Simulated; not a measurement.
# Pb4O4H2I2Y, r2SCAN: a self-consistent calculation at fixed positions

Program: an electronic-structure code (development build), plane waves with its own PAW datasets. The cell is a crystal's, with a point defect. It was generated, and needn't be a real material.

## Input

Lengths are in Å, energies in eV and positions fractional. Keys for the starting density, mixing and convergence are left out.

```yaml
crystal:
  lattice:
    - [0.004887, 4.369479, -0.003661]
    - [7.406211, -2.176563, -0.141995]
    - [3.839061, 0.012043, -9.056998]
  atoms:
    - { symbol: Pb, position: [0.646065, 0.285444, 0.455511] }
    - { symbol: Pb, position: [0.346226, 0.692418, 0.546507] }
    - { symbol: Pb, position: [0.661713, 0.33171, 0.861026] }
    - { symbol: Pb, position: [0.341393, 0.6705, 0.14674] }
    - { symbol: O, position: [0.748993, 0.492614, 0.608172] }
    - { symbol: O, position: [0.261129, 0.503506, 0.392527] }
    - { symbol: O, position: [0.71355, 0.47248, 0.176516] }
    - { symbol: O, position: [0.275811, 0.523716, 0.834891] }
    - { symbol: H, position: [0.675445, 0.386266, 0.117249] }
    - { symbol: H, position: [0.305755, 0.612484, 0.878351] }
    - { symbol: I, position: [0.478445, 0.981876, 0.767937] }
    - { symbol: I, position: [0.53341, 0.019395, 0.216016] }
    - { symbol: "Y", position: [0.113275, 0.180813, 0.638131] }
kpoints:
  mp_grid: { grid: [4, 3, 2], shift: [0.5, 0.0, 0.5] }
magnetization:
  spin_polarized: false
scf:
  occupations: { method: fermi_dirac }
  lower_state_search: "off"
hamiltonian:
  pseudopotentials: { kind: paw }
  xc: r2scan
basis:
  ecutwfc: 500
```

## Result

- Free energy: -68901.9767 eV per cell, -5300.1521 eV per atom (its zero depends on the PAW datasets)
- Energy extrapolated to zero smearing: -68901.8858 eV per cell
- Valence electrons: 127
- k-points at the start of the run: 12
- Spin: not polarised

Electrons near each atom are the smooth valence density's integral over a sphere (radii in Å: Pb 1.40, O 0.95, H 0.66, I 1.40, Y 1.40). The spheres may overlap, only waves up to 11 Å⁻¹ are summed, and the values aren't ionic charges.

| Atom | Electrons |
|---|---|
| Pb 1 | 12.08 |
| Pb 2 | 11.83 |
| Pb 3 | 11.94 |
| Pb 4 | 11.91 |
| O 5 | 5.57 |
| O 6 | 5.60 |
| O 7 | 5.74 |
| O 8 | 5.85 |
| H 9 | 0.92 |
| H 10 | 1.20 |
| I 11 | 15.40 |
| I 12 | 15.16 |
| Y 13 | 9.28 |

Long-wave Fourier components of the smooth valence density, as its integral over the cell times exp(-iG·r), in electrons:

| h k l | d, Å | Re | Im |
|---|---|---|---|
| 0 0 1 | 8.981 | -12.1 | 7.31 |
| 0 1 1 | 6.931 | 15.0 | 8.26 |
| 0 1 0 | 6.765 | -8.75 | -9.31 |
| 0 1 2 | 4.736 | -7.16 | -5.89 |
| 0 1 -1 | 4.580 | -4.69 | 2.26 |
| 0 0 2 | 4.490 | -16.7 | -9.45 |
| 1 0 0 | 4.160 | -44.4 | -4.09 |
| 1 -1 0 | 4.156 | -39.8 | 4.34 |
| 1 0 1 | 3.972 | -1.31 | 7.90 |
| 1 -1 -1 | 3.964 | -7.41 | -6.22 |
| 0 2 1 | 3.703 | 4.28 | 2.59 |
| 1 -1 1 | 3.606 | 1.37 | 1.94 |
| 1 0 -1 | 3.604 | -6.33 | -0.90 |
| 0 2 2 | 3.466 | -54.1 | 1.33 |

This state isn't known to be the ground state.
